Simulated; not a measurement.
# Fe2V4O8, a composed functional: a self-consistent calculation at fixed positions

Program: an electronic-structure code (development build), plane waves with its own PAW datasets. The cell is a known structure type with other elements put in, at an estimated volume. It was generated, and needn't be a real material.

## Input

Lengths are in Å, energies in eV and positions fractional. Keys for the starting density, mixing and convergence are left out.

```yaml
crystal:
  lattice:
    - [0.0, 4.15050832, 4.15050832]
    - [4.15050832, 0.0, 4.15050832]
    - [4.15050832, 4.15050832, 0.0]
  atoms:
    - { symbol: Fe, position: [0.0, 0.0, 0.0] }
    - { symbol: Fe, position: [0.25, 0.25, 0.25] }
    - { symbol: V, position: [0.625, 0.625, 0.625] }
    - { symbol: V, position: [0.125, 0.625, 0.625] }
    - { symbol: V, position: [0.625, 0.625, 0.125] }
    - { symbol: V, position: [0.625, 0.125, 0.625] }
    - { symbol: O, position: [0.385, 0.385, 0.385] }
    - { symbol: O, position: [0.405, 0.865, 0.865] }
    - { symbol: O, position: [0.385, 0.385, 0.845] }
    - { symbol: O, position: [0.865, 0.405, 0.865] }
    - { symbol: O, position: [0.845, 0.385, 0.385] }
    - { symbol: O, position: [0.865, 0.865, 0.865] }
    - { symbol: O, position: [0.385, 0.845, 0.385] }
    - { symbol: O, position: [0.865, 0.865, 0.405] }
kpoints:
  mp_grid: { grid: [4, 4, 4], shift: [0.0, 0.0, 0.0] }
magnetization:
  spin_polarized: false
scf:
  occupations: { method: methfessel_paxton, width: 0.218 }
  lower_state_search: "off"
hamiltonian:
  pseudopotentials: { kind: paw }
  xc: { exchange: { b88: 0.57, rpw86: 0.43 }, correlation: pbesol }
basis:
  ecutwfc: 420
```

## Result

- Free energy: -25296.2319 eV per cell, -1806.8737 eV per atom (its zero depends on the PAW datasets)
- Energy extrapolated to zero smearing: -25296.2222 eV per cell
- Valence electrons: 132
- k-points at the start of the run: 8
- Spin: not polarised

Electrons near each atom are the smooth valence density's integral over a sphere (radii in Å: Fe 1.40, V 1.40, O 0.95). The spheres may overlap, only waves up to 11 Å⁻¹ are summed, and the values aren't ionic charges.

| Atom | Electrons |
|---|---|
| Fe 1 | 16.09 |
| Fe 2 | 16.09 |
| V 3 | 13.03 |
| V 4 | 13.03 |
| V 5 | 13.03 |
| V 6 | 13.03 |
| O 7 | 5.77 |
| O 8 | 5.77 |
| O 9 | 5.77 |
| O 10 | 5.77 |
| O 11 | 5.77 |
| O 12 | 5.77 |
| O 13 | 5.77 |
| O 14 | 5.77 |

Long-wave Fourier components of the smooth valence density, as its integral over the cell times exp(-iG·r), in electrons:

| h k l | d, Å | Re | Im |
|---|---|---|---|
| 0 0 1 | 4.793 | -4.05 | 4.05 |
| 0 1 0 | 4.793 | -4.05 | 4.05 |
| 1 0 0 | 4.793 | -4.05 | 4.05 |
| 1 1 1 | 4.793 | -4.05 | -4.05 |
| 0 1 -1 | 2.935 | 23.1 | 0.00 |
| 1 0 -1 | 2.935 | 23.1 | 0.00 |
| 1 1 2 | 2.935 | 23.1 | 0.00 |
| 1 2 1 | 2.935 | 23.1 | 0.00 |
| 1 -1 0 | 2.935 | 23.1 | 0.00 |
| 2 1 1 | 2.935 | 23.1 | 0.00 |
| 0 1 2 | 2.503 | 19.7 | 19.7 |
| 0 2 1 | 2.503 | 19.7 | 19.7 |
| 1 0 2 | 2.503 | 19.7 | 19.7 |
| 1 1 -1 | 2.503 | 19.7 | -19.7 |

This state isn't known to be the ground state.
